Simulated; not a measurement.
# Y2F2O2, PBE: a self-consistent calculation at fixed positions

Program: an electronic-structure code (development build), plane waves with its own PAW datasets. The cell is a slab in vacuum. It was generated, and needn't be a real material.

## Input

Lengths are in Å, energies in eV and positions fractional. Keys for the starting density, mixing and convergence are left out.

```yaml
crystal:
  lattice:
    - [3.706035, 0.0, 0.0]
    - [-1.742895, -6.264893, 0.0]
    - [0.0, 0.0, 19.53192569]
  atoms:
    - { symbol: "Y", position: [0.888337, 0.801248, 0.56481506] }
    - { symbol: "Y", position: [0.599962, 0.312058, 0.48044267] }
    - { symbol: F, position: [0.992834, 0.201098, 0.54565022] }
    - { symbol: F, position: [0.396327, 0.945346, 0.50306133] }
    - { symbol: O, position: [0.144546, 0.399125, 0.43518495] }
    - { symbol: O, position: [0.731779, 0.694773, 0.46415789] }
kpoints:
  mp_grid: { grid: [5, 3, 1], shift: [0.5, 0.0, 0.0] }
magnetization:
  spin_polarized: false
scf:
  occupations: { method: fermi_dirac, width: 0.0275 }
  lower_state_search: "off"
hamiltonian:
  pseudopotentials: { kind: paw }
  xc: pbe
efield:
  axis: 3
  dipole_correction: true
basis:
  ecutwfc: 420
```

## Result

- Free energy: -10451.8435 eV per cell, -1741.9739 eV per atom (its zero depends on the PAW datasets)
- Energy extrapolated to zero smearing: -10451.8295 eV per cell
- Valence electrons: 48
- k-points at the start of the run: 8
- Spin: not polarised

Electrons near each atom are the smooth valence density's integral over a sphere (radii in Å: Y 1.40, F 0.96, O 0.95). The spheres may overlap, only waves up to 11 Å⁻¹ are summed, and the values aren't ionic charges.

| Atom | Electrons |
|---|---|
| Y 1 | 8.92 |
| Y 2 | 9.07 |
| F 3 | 6.72 |
| F 4 | 6.71 |
| O 5 | 5.57 |
| O 6 | 5.45 |

Long-wave Fourier components of the smooth valence density, as its integral over the cell times exp(-iG·r), in electrons:

| h k l | d, Å | Re | Im |
|---|---|---|---|
| 0 0 1 | 19.532 | -45.5 | 1.19 |
| 0 0 2 | 9.766 | 38.5 | -1.73 |
| 0 0 3 | 6.511 | -28.9 | 1.47 |
| 0 1 0 | 6.265 | 1.06 | -1.90 |
| 0 1 1 | 5.965 | -3.73 | 6.59 |
| 0 1 -1 | 5.965 | 1.24 | -2.36 |
| 0 1 2 | 5.273 | 5.83 | -10.7 |
| 0 1 -2 | 5.273 | -2.31 | 5.55 |
| 0 0 4 | 4.883 | 18.8 | -0.64 |
| 0 1 3 | 4.514 | -6.78 | 13.4 |
| 0 1 -3 | 4.514 | 1.80 | -7.44 |
| 0 0 5 | 3.906 | -9.56 | -0.42 |
| 0 1 4 | 3.851 | 6.49 | -14.0 |
| 0 1 -4 | 3.851 | 0.03 | 8.08 |

This state isn't known to be the ground state.
